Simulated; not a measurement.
# C2ZrH2O6, r2SCAN: a self-consistent calculation at fixed positions

Program: an electronic-structure code (development build), plane waves with its own PAW datasets. The cell is a known structure type with other elements put in, at an estimated volume. It was generated, and needn't be a real material.

## Input

Lengths are in Å, energies in eV and positions fractional. Keys for the starting density, mixing and convergence are left out.

```yaml
crystal:
  lattice:
    - [5.076202, 0.0, 0.0]
    - [-2.538101, 4.396124, 0.0]
    - [0.0, 0.0, 5.227045]
  atoms:
    - { symbol: C, position: [0.3333, 0.6667, 0.298] }
    - { symbol: C, position: [0.6667, 0.3333, 0.702] }
    - { symbol: Zr, position: [0.0, 0.0, 0.0] }
    - { symbol: H, position: [0.3333, 0.6667, 0.554] }
    - { symbol: H, position: [0.6667, 0.3333, 0.446] }
    - { symbol: O, position: [0.18, 0.82, 0.214] }
    - { symbol: O, position: [0.18, 0.36, 0.214] }
    - { symbol: O, position: [0.64, 0.82, 0.214] }
    - { symbol: O, position: [0.82, 0.18, 0.786] }
    - { symbol: O, position: [0.82, 0.64, 0.786] }
    - { symbol: O, position: [0.36, 0.18, 0.786] }
kpoints:
  mp_grid: { grid: [4, 4, 4], shift: [0.0, 0.0, 0.5] }
magnetization:
  spin_polarized: false
scf:
  occupations: { method: fermi_dirac, width: 0.0118 }
  lower_state_search: "off"
hamiltonian:
  pseudopotentials: { kind: paw }
  xc: r2scan
basis:
  ecutwfc: 500
```

## Result

- Free energy: -8137.0996 eV per cell, -739.7363 eV per atom (its zero depends on the PAW datasets)
- Energy extrapolated to zero smearing: -8137.0968 eV per cell
- Valence electrons: 58
- k-points at the start of the run: 20
- Spin: not polarised

Electrons near each atom are the smooth valence density's integral over a sphere (radii in Å: C 1.06, Zr 1.40, H 0.66, O 0.95). The spheres may overlap, only waves up to 11 Å⁻¹ are summed, and the values aren't ionic charges.

| Atom | Electrons |
|---|---|
| C 1 | 4.81 |
| C 2 | 4.81 |
| Zr 3 | 11.23 |
| H 4 | 0.62 |
| H 5 | 0.62 |
| O 6 | 5.85 |
| O 7 | 5.85 |
| O 8 | 5.85 |
| O 9 | 5.85 |
| O 10 | 5.85 |
| O 11 | 5.85 |

Long-wave Fourier components of the smooth valence density, as its integral over the cell times exp(-iG·r), in electrons:

| h k l | d, Å | Re | Im |
|---|---|---|---|
| 0 0 1 | 5.227 | 12.9 | 0.00 |
| 0 1 0 | 4.396 | 6.91 | 0.00 |
| 1 0 0 | 4.396 | 6.91 | 0.00 |
| 1 -1 0 | 4.396 | 6.90 | 0.00 |
| 0 1 1 | 3.364 | 21.2 | 0.00 |
| 0 1 -1 | 3.364 | -4.62 | 0.00 |
| 1 0 1 | 3.364 | -4.62 | 0.00 |
| 1 0 -1 | 3.364 | 21.2 | 0.00 |
| 1 -1 1 | 3.364 | 21.2 | 0.00 |
| 1 -1 -1 | 3.364 | -4.62 | 0.00 |
| 0 0 2 | 2.614 | -18.2 | 0.00 |
| 1 1 0 | 2.538 | 1.52 | 0.00 |
| 1 -2 0 | 2.538 | 1.52 | 0.00 |
| 2 -1 0 | 2.538 | 1.52 | 0.00 |

This state isn't known to be the ground state.
